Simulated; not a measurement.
# F6CdPd, PBE: a self-consistent calculation at fixed positions

Program: an electronic-structure code (development build), plane waves with its own PAW datasets. The cell matches entry 1537401 of the Crystallography Open Database, at 1.014 times its volume per atom.

## Input

Lengths are in Å, energies in eV and positions fractional. Keys for the starting density, mixing and convergence are left out.

```yaml
crystal:
  lattice:
    - [5.103271, 0.0, 0.0]
    - [-2.551636, 4.419564, 0.0]
    - [-2.551636, 1.473188, 4.818643]
  atoms:
    - { symbol: F, position: [0.25, 0.083, 0.751] }
    - { symbol: F, position: [0.917, 0.416, 0.751] }
    - { symbol: F, position: [0.584, 0.75, 0.751] }
    - { symbol: F, position: [0.75, 0.917, 0.249] }
    - { symbol: F, position: [0.083, 0.584, 0.249] }
    - { symbol: F, position: [0.416, 0.25, 0.249] }
    - { symbol: Cd, position: [0.5, 0.5, 0.5] }
    - { symbol: Pd, position: [0.0, 0.0, 0.0] }
kpoints:
  mp_grid: { grid: [4, 4, 4], shift: [0.0, 0.0, 0.5] }
magnetization:
  spin_polarized: false
scf:
  occupations: { method: fermi_dirac }
  lower_state_search: "off"
hamiltonian:
  pseudopotentials: { kind: paw }
  xc: pbe
basis:
  ecutwfc: 420
```

## Result

- Free energy: -20072.5965 eV per cell, -2509.0746 eV per atom (its zero depends on the PAW datasets)
- Energy extrapolated to zero smearing: -20072.5920 eV per cell
- Valence electrons: 80
- k-points at the start of the run: 12
- Spin: not polarised

Electrons near each atom are the smooth valence density's integral over a sphere (radii in Å: F 0.96, Cd 1.40, Pd 1.40). The spheres may overlap, only waves up to 11 Å⁻¹ are summed, and the values aren't ionic charges.

| Atom | Electrons |
|---|---|
| F 1 | 6.64 |
| F 2 | 6.64 |
| F 3 | 6.64 |
| F 4 | 6.64 |
| F 5 | 6.64 |
| F 6 | 6.64 |
| Cd 7 | 19.00 |
| Pd 8 | 17.04 |

Long-wave Fourier components of the smooth valence density, as its integral over the cell times exp(-iG·r), in electrons:

| h k l | d, Å | Re | Im |
|---|---|---|---|
| 0 0 1 | 4.819 | -1.78 | 0.00 |
| 1 0 0 | 4.226 | -2.03 | 0.00 |
| 1 -1 -1 | 4.226 | -2.03 | 0.00 |
| 0 1 0 | 4.226 | -2.03 | 0.00 |
| 1 -1 0 | 3.771 | 28.2 | 0.00 |
| 0 1 1 | 3.771 | 28.2 | 0.00 |
| 1 0 -1 | 3.771 | 28.2 | 0.00 |
| 1 0 1 | 2.798 | 23.5 | 0.00 |
| 0 1 -1 | 2.798 | 23.5 | 0.00 |
| 1 -1 -2 | 2.798 | 23.5 | 0.00 |
| 1 1 0 | 2.552 | 7.15 | 0.00 |
| 1 -2 -1 | 2.552 | 7.15 | 0.00 |
| 2 -1 -1 | 2.552 | 7.15 | 0.00 |
| 1 -1 1 | 2.420 | -2.11 | 0.00 |

This state isn't known to be the ground state.
